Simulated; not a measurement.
# K2Sb2O6, PBE: a self-consistent calculation at fixed positions

Program: an electronic-structure code (development build), plane waves with its own PAW datasets. The cell is strained, with displaced atoms. It was generated, and needn't be a real material.

## Input

Lengths are in Å, energies in eV and positions fractional. Keys for the starting density, mixing and convergence are left out.

```yaml
crystal:
  lattice:
    - [2.121437, -4.953254, -0.005155]
    - [2.121651, -2.027819, -4.524599]
    - [4.72232, 4.948668, 0.001859]
  atoms:
    - { symbol: K, position: [0.705452, 0.640397, 0.067473] }
    - { symbol: K, position: [0.30456, 0.354461, 0.939464] }
    - { symbol: Sb, position: [0.323354, 0.850651, 0.483424] }
    - { symbol: Sb, position: [0.652481, 0.166161, 0.516351] }
    - { symbol: O, position: [0.758156, 0.771341, 0.645417] }
    - { symbol: O, position: [0.138425, 0.09006, 0.649336] }
    - { symbol: O, position: [0.419191, 0.470828, 0.667568] }
    - { symbol: O, position: [0.262633, 0.209715, 0.337057] }
    - { symbol: O, position: [0.859827, 0.913803, 0.352588] }
    - { symbol: O, position: [0.563253, 0.524391, 0.334993] }
kpoints:
  mp_grid: { grid: [4, 4, 3], shift: [0.5, 0.0, 0.0] }
magnetization:
  spin_polarized: false
scf:
  occupations: { method: fermi_dirac }
  lower_state_search: "off"
hamiltonian:
  pseudopotentials: { kind: paw }
  xc: pbe
basis:
  ecutwfc: 420
```

## Result

- Free energy: -19447.0819 eV per cell, -1944.7082 eV per atom (its zero depends on the PAW datasets)
- Energy extrapolated to zero smearing: -19447.0818 eV per cell
- Valence electrons: 84
- k-points at the start of the run: 24
- Spin: not polarised

Electrons near each atom are the smooth valence density's integral over a sphere (radii in Å: K 1.40, Sb 1.40, O 0.95). The spheres may overlap, only waves up to 11 Å⁻¹ are summed, and the values aren't ionic charges.

| Atom | Electrons |
|---|---|
| K 1 | 7.92 |
| K 2 | 7.94 |
| Sb 3 | 13.82 |
| Sb 4 | 13.94 |
| O 5 | 5.75 |
| O 6 | 5.74 |
| O 7 | 5.66 |
| O 8 | 5.84 |
| O 9 | 5.72 |
| O 10 | 5.67 |

Long-wave Fourier components of the smooth valence density, as its integral over the cell times exp(-iG·r), in electrons:

| h k l | d, Å | Re | Im |
|---|---|---|---|
| 0 0 1 | 6.094 | -30.3 | -0.58 |
| 1 1 0 | 4.525 | 1.97 | 1.02 |
| 0 1 0 | 4.522 | 4.42 | -0.94 |
| 1 0 -1 | 4.517 | 3.33 | -0.07 |
| 1 1 -1 | 4.159 | -10.6 | -0.53 |
| 0 1 1 | 4.156 | -17.0 | -0.51 |
| 1 0 0 | 4.154 | -17.7 | -1.19 |
| 1 1 1 | 3.267 | -16.8 | -0.31 |
| 0 1 -1 | 3.266 | -20.1 | 0.41 |
| 1 0 -2 | 3.263 | -17.8 | 1.12 |
| 0 0 2 | 3.047 | 13.8 | -0.52 |
| 1 1 -2 | 2.879 | 7.78 | -0.68 |
| 1 0 1 | 2.878 | 9.97 | 0.91 |
| 0 1 2 | 2.878 | 11.0 | 1.04 |

This state isn't known to be the ground state.
